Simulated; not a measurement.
# S2TlCo2, r2SCAN with spin-orbit coupling: a self-consistent calculation at fixed positions

Program: an electronic-structure code (development build), plane waves with its own PAW datasets. The cell is strained, with displaced atoms. It was generated, and needn't be a real material.

## Input

Lengths are in Å, energies in eV and positions fractional. Keys for the starting density, mixing and convergence are left out.

```yaml
crystal:
  lattice:
    - [0.002294, 3.783804, 0.000612]
    - [3.806841, 0.002294, 0.01113]
    - [1.885294, 1.891988, -6.559626]
  atoms:
    - { symbol: S, position: [0.372121, 0.362488, 0.300292] }
    - { symbol: S, position: [0.628994, 0.639604, 0.709469] }
    - { symbol: Tl, position: [0.968553, 0.024841, 0.989923] }
    - { symbol: Co, position: [0.773017, 0.253179, 0.488576], spin: 3, spin_axis: [0.00061, 1.0, 0.00016] }
    - { symbol: Co, position: [0.234283, 0.772642, 0.466889], spin: 3, spin_axis: [0.00061, 1.0, 0.00016] }
kpoints:
  mp_grid: { grid: [5, 5, 3], shift: [0.5, 0.5, 0.5] }
magnetization:
  noncollinear: true
  spin_orbit: true
scf:
  occupations: { method: fermi_dirac, width: 0.0497 }
hamiltonian:
  pseudopotentials: { kind: paw_fr }
  xc: r2scan
basis:
  ecutwfc: 500
```

## Result

- Free energy: -23498.5153 eV per cell, -4699.7031 eV per atom (its zero depends on the PAW datasets)
- Energy extrapolated to zero smearing: -23498.5088 eV per cell
- Valence electrons: 59
- k-points at the start of the run: 75
- Spin: spinor wavefunctions
- Total spin moment of the cell: about (0.0, 5.0, 0.0) μB

Electrons near each atom are the smooth valence density's integral over a sphere (radii in Å: S 1.32, Tl 1.40, Co 1.39). The spheres may overlap, only waves up to 11 Å⁻¹ are summed, and the values aren't ionic charges. The spin moments are the program's own, under a smooth weight round each atom that overlaps its neighbours', so an atom can show some of a neighbour's spin and they needn't add up to the total.

| Atom | Electrons | Spin moment (x, y, z), μB |
|---|---|---|
| S 1 | 5.67 | 0.00, 0.30, 0.00 |
| S 2 | 5.41 | 0.00, 0.22, 0.00 |
| Tl 3 | 11.17 | 0.00, 0.02, 0.00 |
| Co 4 | 16.74 | 0.00, 2.15, 0.00 |
| Co 5 | 16.79 | 0.00, 2.10, 0.00 |

Long-wave Fourier components of the smooth valence density, as the integral over the cell of the density times exp(-iG·r), in electrons:

| h k l | d, Å | Re | Im |
|---|---|---|---|
| 0 0 1 | 6.565 | -22.9 | -3.56 |
| 0 1 0 | 3.662 | 5.34 | -1.36 |
| 0 1 1 | 3.651 | 4.56 | -0.63 |
| 1 0 0 | 3.636 | 6.62 | 1.56 |
| 1 0 1 | 3.635 | -0.64 | 1.62 |
| 0 0 2 | 3.283 | 27.3 | 8.42 |
| 0 1 -1 | 2.881 | 7.85 | -0.63 |
| 0 1 2 | 2.864 | 9.37 | -0.86 |
| 1 0 -1 | 2.863 | 9.48 | 1.22 |
| 1 0 2 | 2.862 | 17.0 | 3.35 |
| 1 1 1 | 2.685 | -13.1 | -0.37 |
| 1 -1 0 | 2.682 | -13.2 | 0.77 |
| 1 1 0 | 2.489 | 27.6 | -2.09 |
| 1 -1 1 | 2.486 | 25.3 | 6.52 |

This state isn't known to be the ground state.
